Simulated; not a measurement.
# La2Co2O3Se2, PBE +U: a self-consistent calculation at fixed positions

Program: an electronic-structure code (development build), plane waves with its own PAW datasets. The cell is strained, with displaced atoms. It was generated, and needn't be a real material.

## Input

Lengths are in Å, energies in eV and positions fractional. Keys for the starting density, mixing and convergence are left out.

```yaml
crystal:
  lattice:
    - [-0.091612, 4.263043, -0.009745]
    - [4.2007, -0.091612, -0.017327]
    - [2.093768, 2.107775, -9.259654]
  atoms:
    - { symbol: La, position: [0.675491, 0.664279, 0.636374] }
    - { symbol: La, position: [0.332133, 0.315138, 0.363267] }
    - { symbol: Co, position: [0.002317, 0.474557, 0.987464] }
    - { symbol: Co, position: [0.502873, 0.011637, 0.994043] }
    - { symbol: O, position: [0.268304, 0.752918, 0.499147] }
    - { symbol: O, position: [0.703599, 0.216628, 0.502842] }
    - { symbol: O, position: [0.482267, 0.501927, 0.996875] }
    - { symbol: Se, position: [0.13805, 0.101481, 0.812816] }
    - { symbol: Se, position: [0.89744, 0.880042, 0.185745] }
kpoints:
  mp_grid: { grid: [4, 5, 2], shift: [0.5, 0.5, 0.5] }
magnetization:
  spin_polarized: false
scf:
  occupations: { method: methfessel_paxton, width: 0.0174 }
  lower_state_search: "off"
hamiltonian:
  pseudopotentials: { kind: paw }
  xc: pbe
  hubbard:
    projectors: all-electron-ortho-atomic
    sites: [{ species: Co, l: d, u_eff: 3.23 }]
basis:
  ecutwfc: 420
```

## Result

- Free energy: -35396.7152 eV per cell, -3932.9684 eV per atom (its zero depends on the PAW datasets)
- Energy extrapolated to zero smearing: -35396.7152 eV per cell
- Valence electrons: 106
- k-points at the start of the run: 20
- Spin: not polarised

Electrons near each atom are the smooth valence density's integral over a sphere (radii in Å: La 1.40, Co 1.39, O 0.95, Se 1.40). The spheres may overlap, only waves up to 11 Å⁻¹ are summed, and the values aren't ionic charges.

| Atom | Electrons |
|---|---|
| La 1 | 8.17 |
| La 2 | 8.17 |
| Co 3 | 16.29 |
| Co 4 | 16.32 |
| O 5 | 5.65 |
| O 6 | 5.66 |
| O 7 | 5.57 |
| Se 8 | 15.01 |
| Se 9 | 14.95 |

Eigenvalues of the Hubbard occupation matrices (for one spin):

- Co 3 3d: 0.25 0.67 0.97 0.98 0.99
- Co 4 3d: 0.24 0.69 0.97 0.98 0.99

Long-wave Fourier components of the smooth valence density, as its integral over the cell times exp(-iG·r), in electrons:

| h k l | d, Å | Re | Im |
|---|---|---|---|
| 0 0 1 | 9.246 | 26.0 | 2.11 |
| 0 0 2 | 4.623 | 24.8 | 3.31 |
| 1 0 1 | 4.156 | 16.0 | -2.30 |
| 1 0 0 | 4.147 | 5.52 | -2.68 |
| 0 1 1 | 4.101 | 12.4 | -2.90 |
| 0 1 0 | 4.086 | 10.3 | -2.35 |
| 1 0 2 | 3.513 | 2.42 | 0.12 |
| 1 0 -1 | 3.496 | -1.19 | -0.02 |
| 0 1 2 | 3.483 | 4.40 | -3.70 |
| 0 1 -1 | 3.456 | -3.39 | -2.28 |
| 0 0 3 | 3.082 | 6.54 | 4.61 |
| 1 -1 0 | 3.057 | 0.07 | -2.29 |
| 1 1 1 | 2.927 | -0.40 | -3.80 |
| 1 -1 -1 | 2.905 | -9.00 | 2.57 |

This state isn't known to be the ground state.
